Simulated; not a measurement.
# Te6Ga6, r2SCAN: a self-consistent calculation at fixed positions

Program: an electronic-structure code (development build), plane waves with its own PAW datasets. The cell is strained, with displaced atoms. It was generated, and needn't be a real material.

## Input

Lengths are in Å, energies in eV and positions fractional. Keys for the starting density, mixing and convergence are left out.

```yaml
crystal:
  lattice:
    - [-0.007511, 4.108222, 0.010412]
    - [8.725852, -2.070143, -0.020537]
    - [-2.596131, -0.021058, -10.167691]
  atoms:
    - { symbol: Te, position: [0.50397, 0.94211, 0.183133] }
    - { symbol: Te, position: [0.541177, 0.080756, 0.840464] }
    - { symbol: Te, position: [0.103358, 0.289497, 0.552664] }
    - { symbol: Te, position: [0.835115, 0.666672, 0.44193] }
    - { symbol: Ga, position: [0.72545, 0.508188, 0.208769] }
    - { symbol: Ga, position: [0.235494, 0.480531, 0.804151] }
    - { symbol: Ga, position: [0.421382, 0.869297, 0.420672] }
    - { symbol: Ga, position: [0.605335, 0.131383, 0.576946] }
    - { symbol: Te, position: [0.202549, 0.333155, 0.179577] }
    - { symbol: Te, position: [0.911519, 0.694902, 0.812394] }
    - { symbol: Ga, position: [0.826918, 0.705618, 0.082163] }
    - { symbol: Ga, position: [0.133196, 0.276955, 0.911196] }
kpoints:
  mp_grid: { grid: [5, 2, 2], shift: [0.0, 0.5, 0.5] }
magnetization:
  spin_polarized: false
scf:
  occupations: { method: fermi_dirac, width: 0.0209 }
  lower_state_search: "off"
hamiltonian:
  pseudopotentials: { kind: paw }
  xc: r2scan
basis:
  ecutwfc: 500
```

## Result

- Free energy: -64713.5615 eV per cell, -5392.7968 eV per atom (its zero depends on the PAW datasets)
- Energy extrapolated to zero smearing: -64713.5615 eV per cell
- Valence electrons: 174
- k-points at the start of the run: 10
- Spin: not polarised

Electrons near each atom are the smooth valence density's integral over a sphere (radii in Å: Te 1.40, Ga 1.40). The spheres may overlap, only waves up to 11 Å⁻¹ are summed, and the values aren't ionic charges.

| Atom | Electrons |
|---|---|
| Te 1 | 14.07 |
| Te 2 | 14.14 |
| Te 3 | 14.29 |
| Te 4 | 14.17 |
| Ga 5 | 12.36 |
| Ga 6 | 12.02 |
| Ga 7 | 11.93 |
| Ga 8 | 12.22 |
| Te 9 | 14.26 |
| Te 10 | 14.10 |
| Ga 11 | 11.85 |
| Ga 12 | 12.08 |

Long-wave Fourier components of the smooth valence density, as the integral over the cell of the density times exp(-iG·r), in electrons:

| h k l | d, Å | Re | Im |
|---|---|---|---|
| 0 0 1 | 10.172 | 4.93 | -1.29 |
| 0 1 0 | 8.455 | -9.77 | -3.50 |
| 0 1 -1 | 7.466 | -26.7 | -3.01 |
| 0 1 1 | 5.835 | 8.82 | 1.81 |
| 0 0 2 | 5.086 | -6.99 | 3.98 |
| 0 1 -2 | 4.926 | 27.7 | -2.86 |
| 0 2 -1 | 4.296 | -20.8 | 11.0 |
| 0 2 0 | 4.227 | -16.0 | -4.74 |
| 1 -1 0 | 3.996 | -5.14 | 2.10 |
| 1 0 0 | 3.988 | -0.58 | 4.06 |
| 0 1 2 | 3.950 | -3.53 | -1.82 |
| 1 0 -1 | 3.795 | -5.19 | -15.9 |
| 1 -1 1 | 3.789 | 6.85 | -8.06 |
| 0 2 -2 | 3.733 | -45.5 | -7.12 |

This state isn't known to be the ground state.
